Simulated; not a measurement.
# Br16Be7, r2SCAN: a self-consistent calculation at fixed positions

Program: an electronic-structure code (development build), plane waves with its own PAW datasets. The cell is a crystal's, with a point defect. It was generated, and needn't be a real material.

## Input

Lengths are in Å, energies in eV and positions fractional. Keys for the starting density, mixing and convergence are left out.

```yaml
crystal:
  lattice:
    - [-2.555711, -5.24913, 8.270384]
    - [8.599655, -5.231602, -2.433528]
    - [2.896252, 5.097025, 2.775666]
  atoms:
    - { symbol: Br, position: [0.445392, 0.041951, 0.702429] }
    - { symbol: Br, position: [0.44714, 0.542691, 0.220667] }
    - { symbol: Br, position: [0.941834, 0.060132, 0.217147] }
    - { symbol: Br, position: [0.95022, 0.547582, 0.703335] }
    - { symbol: Br, position: [0.052278, 0.443759, 0.273203] }
    - { symbol: Br, position: [0.061536, 0.955198, 0.7851] }
    - { symbol: Br, position: [0.56467, 0.46054, 0.796351] }
    - { symbol: Br, position: [0.550882, 0.940624, 0.264461] }
    - { symbol: Br, position: [0.312154, 0.164591, 0.240916] }
    - { symbol: Br, position: [0.31568, 0.670857, 0.741635] }
    - { symbol: Br, position: [0.801006, 0.152949, 0.736219] }
    - { symbol: Br, position: [0.797013, 0.658665, 0.237248] }
    - { symbol: Br, position: [0.201557, 0.344991, 0.750509] }
    - { symbol: Br, position: [0.191793, 0.833783, 0.276356] }
    - { symbol: Br, position: [0.685682, 0.339818, 0.24964] }
    - { symbol: Br, position: [0.689124, 0.833916, 0.75147] }
    - { symbol: Be, position: [0.119517, 0.007001, 0.110893] }
    - { symbol: Be, position: [0.114361, 0.501519, 0.621548] }
    - { symbol: Be, position: [0.625349, 0.999647, 0.628657] }
    - { symbol: Be, position: [0.627589, 0.514723, 0.121283] }
    - { symbol: Be, position: [0.367389, 0.994396, 0.36056] }
    - { symbol: Be, position: [0.38738, 0.496372, 0.870877] }
    - { symbol: Be, position: [0.875065, 0.495231, 0.376115] }
kpoints:
  mp_grid: { grid: [2, 2, 3], shift: [0.5, 0.5, 0.5] }
magnetization:
  spin_polarized: false
scf:
  occupations: { method: cold, width: 0.1544 }
  lower_state_search: "off"
hamiltonian:
  pseudopotentials: { kind: paw }
  xc: r2scan
basis:
  ecutwfc: 500
```

## Result

- Free energy: -45360.1802 eV per cell, -1972.1817 eV per atom (its zero depends on the PAW datasets)
- Energy extrapolated to zero smearing: -45360.1899 eV per cell
- Valence electrons: 126
- k-points at the start of the run: 6
- Spin: not polarised

Electrons near each atom are the smooth valence density's integral over a sphere (radii in Å: Br 1.40, Be 1.31). The spheres may overlap, only waves up to 11 Å⁻¹ are summed, and the values aren't ionic charges.

| Atom | Electrons |
|---|---|
| Br 1 | 6.24 |
| Br 2 | 6.23 |
| Br 3 | 5.99 |
| Br 4 | 6.32 |
| Br 5 | 6.21 |
| Br 6 | 6.03 |
| Br 7 | 6.30 |
| Br 8 | 6.14 |
| Br 9 | 6.17 |
| Br 10 | 6.12 |
| Br 11 | 5.98 |
| Br 12 | 6.23 |
| Br 13 | 6.20 |
| Br 14 | 6.12 |
| Br 15 | 6.17 |
| Br 16 | 6.03 |
| Be 17 | 2.11 |
| Be 18 | 2.39 |
| Be 19 | 2.34 |
| Be 20 | 2.61 |
| Be 21 | 2.26 |
| Be 22 | 2.30 |
| Be 23 | 2.26 |

Long-wave Fourier components of the smooth valence density, as its integral over the cell times exp(-iG·r), in electrons:

| h k l | d, Å | Re | Im |
|---|---|---|---|
| 0 1 0 | 10.132 | -2.09 | 0.60 |
| 1 0 0 | 9.838 | -2.97 | -0.80 |
| 1 -1 0 | 7.724 | -0.74 | -0.18 |
| 1 1 0 | 6.539 | -0.87 | -3.22 |
| 0 0 1 | 6.315 | -1.25 | -1.50 |
| 1 0 -1 | 5.848 | -2.63 | 1.11 |
| 0 1 -1 | 5.774 | -0.02 | -0.70 |
| 1 1 -1 | 5.166 | 21.4 | -0.63 |
| 0 2 0 | 5.066 | 23.1 | 0.32 |
| 0 1 1 | 5.022 | -2.65 | -0.52 |
| 1 -1 -1 | 4.969 | 24.2 | 0.36 |
| 2 0 0 | 4.919 | 0.87 | -2.14 |
| 1 0 1 | 4.904 | -0.60 | 0.17 |
| 1 -2 0 | 4.841 | -2.04 | 0.84 |

This state isn't known to be the ground state.
